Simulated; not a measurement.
# As6Lu6Ir4, r2SCAN: a self-consistent calculation at fixed positions

Program: an electronic-structure code (development build), plane waves with its own PAW datasets. The cell is a known structure type with other elements put in, at an estimated volume. It was generated, and needn't be a real material.

## Input

Lengths are in Å, energies in eV and positions fractional. Keys for the starting density, mixing and convergence are left out.

```yaml
crystal:
  lattice:
    - [4.397037, 0.0, 0.0]
    - [2.198519, -5.253248, 0.0]
    - [0.0, 0.0, -14.422076]
  atoms:
    - { symbol: As, position: [0.848, 0.304, 0.75] }
    - { symbol: As, position: [0.152, 0.696, 0.25] }
    - { symbol: Lu, position: [0.41515, 0.1697, 0.88946] }
    - { symbol: Lu, position: [0.58485, 0.8303, 0.38946] }
    - { symbol: Lu, position: [0.58485, 0.8303, 0.11054] }
    - { symbol: Lu, position: [0.41515, 0.1697, 0.61054] }
    - { symbol: Ir, position: [0.70089, 0.59822, 0.898] }
    - { symbol: Ir, position: [0.29911, 0.40178, 0.398] }
    - { symbol: Ir, position: [0.29911, 0.40178, 0.102] }
    - { symbol: Ir, position: [0.70089, 0.59822, 0.602] }
    - { symbol: As, position: [0.122, 0.756, 0.96474] }
    - { symbol: As, position: [0.878, 0.244, 0.46474] }
    - { symbol: As, position: [0.878, 0.244, 0.03526] }
    - { symbol: As, position: [0.122, 0.756, 0.53526] }
    - { symbol: Lu, position: [0.14125, 0.7175, 0.75] }
    - { symbol: Lu, position: [0.85875, 0.2825, 0.25] }
kpoints:
  mp_grid: { grid: [5, 4, 2], shift: [0.0, 0.0, 0.5] }
magnetization:
  spin_polarized: false
scf:
  occupations: { method: fermi_dirac, width: 0.0715 }
  lower_state_search: "off"
hamiltonian:
  pseudopotentials: { kind: paw }
  xc: r2scan
basis:
  ecutwfc: 500
```

## Result

- Free energy: -165460.4210 eV per cell, -10341.2763 eV per atom (its zero depends on the PAW datasets)
- Energy extrapolated to zero smearing: -165460.3650 eV per cell
- Valence electrons: 308
- k-points at the start of the run: 11
- Spin: not polarised

Electrons near each atom are the smooth valence density's integral over a sphere (radii in Å: As 1.40, Lu 1.40, Ir 1.40). The spheres may overlap, only waves up to 11 Å⁻¹ are summed, and the values aren't ionic charges.

| Atom | Electrons |
|---|---|
| As 1 | 14.21 |
| As 2 | 14.21 |
| Lu 3 | 22.77 |
| Lu 4 | 22.77 |
| Lu 5 | 22.77 |
| Lu 6 | 22.77 |
| Ir 7 | 16.05 |
| Ir 8 | 16.05 |
| Ir 9 | 16.05 |
| Ir 10 | 16.05 |
| As 11 | 14.24 |
| As 12 | 14.24 |
| As 13 | 14.24 |
| As 14 | 14.24 |
| Lu 15 | 22.76 |
| Lu 16 | 22.76 |

Long-wave Fourier components of the smooth valence density, as its integral over the cell times exp(-iG·r), in electrons:

| h k l | d, Å | Re | Im |
|---|---|---|---|
| 0 0 2 | 7.211 | 10.4 | 0.00 |
| 0 1 0 | 5.253 | -20.2 | 0.00 |
| 0 1 1 | 4.936 | -0.56 | 0.00 |
| 0 1 -1 | 4.936 | 0.56 | 0.00 |
| 0 1 2 | 4.246 | 12.8 | 0.00 |
| 0 1 -2 | 4.246 | 12.8 | 0.00 |
| 1 0 0 | 4.056 | -11.0 | 0.00 |
| 1 1 0 | 4.056 | -11.0 | 0.00 |
| 1 0 1 | 3.905 | 15.5 | 0.00 |
| 1 0 -1 | 3.905 | -15.5 | 0.00 |
| 1 1 1 | 3.905 | -15.5 | 0.00 |
| 1 1 -1 | 3.905 | 15.5 | 0.00 |
| 0 0 4 | 3.606 | -21.5 | 0.00 |
| 0 1 3 | 3.546 | 20.3 | 0.00 |

This state isn't known to be the ground state.
